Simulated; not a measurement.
# Nb2P2O10, r2SCAN: a self-consistent calculation at fixed positions

Program: an electronic-structure code (development build), plane waves with its own PAW datasets. The cell matches entry 1517698 of the Crystallography Open Database, at 1.046 times its volume per atom.

## Input

Lengths are in Å, energies in eV and positions fractional. Keys for the starting density, mixing and convergence are left out.

```yaml
crystal:
  lattice:
    - [6.484058, 0.0, 0.0]
    - [0.0, 6.484058, 0.0]
    - [0.0, 0.0, 4.165865]
  atoms:
    - { symbol: Nb, position: [0.25, 0.25, 0.7828] }
    - { symbol: Nb, position: [0.75, 0.75, 0.2172] }
    - { symbol: P, position: [0.25, 0.75, 0.5] }
    - { symbol: P, position: [0.75, 0.25, 0.5] }
    - { symbol: O, position: [0.25, 0.25, 0.2172] }
    - { symbol: O, position: [0.75, 0.75, 0.7828] }
    - { symbol: O, position: [0.7737, 0.4462, 0.2902] }
    - { symbol: O, position: [0.0538, 0.7737, 0.2902] }
    - { symbol: O, position: [0.7263, 0.0538, 0.2902] }
    - { symbol: O, position: [0.4462, 0.7263, 0.2902] }
    - { symbol: O, position: [0.2263, 0.5538, 0.7098] }
    - { symbol: O, position: [0.9462, 0.2263, 0.7098] }
    - { symbol: O, position: [0.2737, 0.9462, 0.7098] }
    - { symbol: O, position: [0.5538, 0.2737, 0.7098] }
kpoints:
  mp_grid: { grid: [3, 3, 4], shift: [0.0, 0.0, 0.0] }
magnetization:
  spin_polarized: false
scf:
  occupations: { method: fermi_dirac, width: 0.0122 }
  lower_state_search: "off"
hamiltonian:
  pseudopotentials: { kind: paw }
  xc: r2scan
basis:
  ecutwfc: 500
```

## Result

- Free energy: -16342.8357 eV per cell, -1167.3454 eV per atom (its zero depends on the PAW datasets)
- Energy extrapolated to zero smearing: -16342.8357 eV per cell
- Valence electrons: 96
- k-points at the start of the run: 9
- Spin: not polarised

Electrons near each atom are the smooth valence density's integral over a sphere (radii in Å: Nb 1.40, P 1.39, O 0.95). The spheres may overlap, only waves up to 11 Å⁻¹ are summed, and the values aren't ionic charges.

| Atom | Electrons |
|---|---|
| Nb 1 | 11.86 |
| Nb 2 | 11.86 |
| P 3 | 9.36 |
| P 4 | 9.36 |
| O 5 | 5.73 |
| O 6 | 5.73 |
| O 7 | 5.95 |
| O 8 | 5.95 |
| O 9 | 5.95 |
| O 10 | 5.95 |
| O 11 | 5.95 |
| O 12 | 5.95 |
| O 13 | 5.95 |
| O 14 | 5.95 |

Long-wave Fourier components of the smooth valence density, as its integral over the cell times exp(-iG·r), in electrons:

| h k l | d, Å | Re | Im |
|---|---|---|---|
| 1 1 0 | 4.585 | -9.31 | 0.00 |
| 1 -1 0 | 4.585 | 9.31 | 0.00 |
| 0 0 1 | 4.166 | -9.69 | 0.00 |
| 0 1 1 | 3.505 | 17.6 | 0.00 |
| 0 1 -1 | 3.505 | -17.6 | 0.00 |
| 1 0 1 | 3.505 | 17.6 | 0.00 |
| 1 0 -1 | 3.505 | -17.6 | 0.00 |
| 0 2 0 | 3.242 | -30.1 | 0.00 |
| 2 0 0 | 3.242 | -30.1 | 0.00 |
| 1 1 1 | 3.083 | -10.7 | 0.00 |
| 1 1 -1 | 3.083 | -10.7 | 0.00 |
| 1 -1 1 | 3.083 | 10.7 | 0.00 |
| 1 -1 -1 | 3.083 | 10.7 | 0.00 |
| 0 2 1 | 2.558 | -1.42 | 0.00 |

This state isn't known to be the ground state.
